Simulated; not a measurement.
# Ba4C6Li2H2, LDA: a self-consistent calculation at fixed positions

Program: an electronic-structure code (development build), plane waves with its own PAW datasets. The cell is a known structure type with other elements put in, then strained and with its atoms displaced. It was generated, and needn't be a real material.

## Input

Lengths are in Å, energies in eV and positions fractional. Keys for the starting density, mixing and convergence are left out.

```yaml
crystal:
  lattice:
    - [7.129891, -0.143703, 0.033469]
    - [-0.143703, 7.464115, 0.049147]
    - [0.018402, 0.027022, 4.050406]
  atoms:
    - { symbol: Ba, position: [0.172251, 0.686448, 0.484378] }
    - { symbol: Ba, position: [0.331167, 0.179239, 0.542755] }
    - { symbol: Ba, position: [0.816544, 0.322638, 0.469525] }
    - { symbol: Ba, position: [0.659266, 0.824751, 0.503757] }
    - { symbol: C, position: [0.628796, 0.142857, 0.974237] }
    - { symbol: C, position: [0.871089, 0.634336, 0.962624] }
    - { symbol: C, position: [0.355977, 0.854985, 0.020689] }
    - { symbol: C, position: [0.143873, 0.339396, 0.015447] }
    - { symbol: C, position: [0.989367, 0.508612, 0.032647] }
    - { symbol: C, position: [0.504441, 0.98371, 0.994574] }
    - { symbol: Li, position: [0.00249, 0.991082, 0.997478] }
    - { symbol: Li, position: [0.485705, 0.475493, 0.976066] }
    - { symbol: H, position: [0.99672, 0.982094, 0.487756] }
    - { symbol: H, position: [0.484286, 0.499076, 0.530798] }
kpoints:
  mp_grid: { grid: [3, 3, 5], shift: [0.5, 0.5, 0.5] }
magnetization:
  spin_polarized: false
scf:
  occupations: { method: fermi_dirac }
  lower_state_search: "off"
hamiltonian:
  pseudopotentials: { kind: paw }
  xc: lda
basis:
  ecutwfc: 420
```

## Result

- Free energy: -25009.3904 eV per cell, -1786.3850 eV per atom (its zero depends on the PAW datasets)
- Energy extrapolated to zero smearing: -25009.3890 eV per cell
- Valence electrons: 72
- k-points at the start of the run: 23
- Spin: not polarised

Electrons near each atom are the smooth valence density's integral over a sphere (radii in Å: Ba 1.40, C 1.06, Li 1.40, H 0.66). The spheres may overlap, only waves up to 11 Å⁻¹ are summed, and the values aren't ionic charges.

| Atom | Electrons |
|---|---|
| Ba 1 | 7.53 |
| Ba 2 | 7.52 |
| Ba 3 | 7.51 |
| Ba 4 | 7.50 |
| C 5 | 3.87 |
| C 6 | 4.09 |
| C 7 | 3.97 |
| C 8 | 3.51 |
| C 9 | 4.24 |
| C 10 | 4.36 |
| Li 11 | 2.61 |
| Li 12 | 2.68 |
| H 13 | 0.63 |
| H 14 | 0.64 |

Long-wave Fourier components of the smooth valence density, as its integral over the cell times exp(-iG·r), in electrons:

| h k l | d, Å | Re | Im |
|---|---|---|---|
| 0 1 0 | 7.459 | 0.58 | 0.11 |
| 1 0 0 | 7.126 | -1.19 | -0.55 |
| 1 -1 0 | 5.257 | -11.6 | -1.22 |
| 1 1 0 | 5.054 | -10.3 | 0.30 |
| 0 0 1 | 4.050 | -0.50 | 0.52 |
| 0 2 0 | 3.730 | -4.26 | 1.52 |
| 0 1 1 | 3.580 | 0.65 | 0.61 |
| 2 0 0 | 3.563 | -0.67 | 0.08 |
| 0 1 -1 | 3.539 | -0.60 | -1.36 |
| 1 0 1 | 3.536 | 0.66 | -2.50 |
| 1 0 -1 | 3.506 | 0.48 | 1.78 |
| 1 -2 0 | 3.359 | 3.62 | 2.65 |
| 2 -1 0 | 3.265 | -3.42 | -2.72 |
| 1 2 0 | 3.252 | -2.89 | -0.29 |

This state isn't known to be the ground state.
